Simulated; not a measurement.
# GeTm2NiO5Sn, PBE: a self-consistent calculation at fixed positions

Program: an electronic-structure code (development build), plane waves with its own PAW datasets. The cell is a crystal's, with a point defect. It was generated, and needn't be a real material.

## Input

Lengths are in Å, energies in eV and positions fractional. Keys for the starting density, mixing and convergence are left out.

```yaml
crystal:
  lattice:
    - [-0.005456, 5.860973, -0.004183]
    - [3.844662, -0.003577, -0.0038]
    - [1.9253, 2.932808, -5.725473]
  atoms:
    - { symbol: Ge, position: [0.499018, 0.996587, 0.998425] }
    - { symbol: Tm, position: [0.20993, 0.207127, 0.584835] }
    - { symbol: Tm, position: [0.801947, 0.794118, 0.385661] }
    - { symbol: Ni, position: [0.007492, 0.477862, 0.994264] }
    - { symbol: O, position: [0.390557, 0.649867, 0.705752] }
    - { symbol: O, position: [0.911438, 0.65112, 0.690818] }
    - { symbol: O, position: [0.632809, 0.350292, 0.289823] }
    - { symbol: O, position: [0.087127, 0.380826, 0.296546] }
    - { symbol: O, position: [0.011495, 0.998121, 0.999593] }
    - { symbol: Sn, position: [0.380302, 0.560651, 0.95828] }
kpoints:
  mp_grid: { grid: [4, 5, 3], shift: [0.5, 0.5, 0.5] }
magnetization:
  spin_polarized: false
scf:
  occupations: { method: fermi_dirac, width: 0.0782 }
  lower_state_search: "off"
hamiltonian:
  pseudopotentials: { kind: paw }
  xc: pbe
total_charge: -1
basis:
  ecutwfc: 420
```

## Result

- Free energy: -44797.6166 eV per cell, -4479.7617 eV per atom (its zero depends on the PAW datasets)
- Energy extrapolated to zero smearing: -44797.3101 eV per cell
- Valence electrons: 123
- k-points at the start of the run: 30
- Spin: not polarised

Electrons near each atom are the smooth valence density's integral over a sphere (radii in Å: Ge 1.40, Tm 1.40, Ni 1.38, O 0.95, Sn 1.40). The spheres may overlap, only waves up to 11 Å⁻¹ are summed, and the values aren't ionic charges.

| Atom | Electrons |
|---|---|
| Ge 1 | 13.94 |
| Tm 2 | 21.02 |
| Tm 3 | 21.10 |
| Ni 4 | 18.52 |
| O 5 | 6.10 |
| O 6 | 5.60 |
| O 7 | 5.64 |
| O 8 | 5.74 |
| O 9 | 5.75 |
| Sn 10 | 14.78 |

Long-wave Fourier components of the smooth valence density, as its integral over the cell times exp(-iG·r), in electrons:

| h k l | d, Å | Re | Im |
|---|---|---|---|
| 0 0 1 | 5.721 | 6.53 | 0.47 |
| 1 0 1 | 5.220 | 17.4 | -10.5 |
| 1 0 0 | 5.213 | 13.9 | -8.68 |
| 0 1 1 | 3.647 | -7.43 | 0.27 |
| 0 1 0 | 3.642 | -10.7 | 2.35 |
| 1 -1 0 | 3.217 | 14.5 | 8.90 |
| 1 1 1 | 3.212 | 19.9 | 4.28 |
| 1 0 2 | 3.199 | -21.2 | -12.9 |
| 1 0 -1 | 3.195 | -27.3 | -1.99 |
| 2 0 1 | 2.930 | 39.5 | 7.94 |
| 0 0 2 | 2.861 | 28.9 | 6.08 |
| 1 -1 -1 | 2.805 | -36.1 | 10.5 |
| 1 1 2 | 2.804 | -36.4 | 0.00 |
| 1 -1 1 | 2.803 | -41.0 | 9.45 |

This state isn't known to be the ground state.
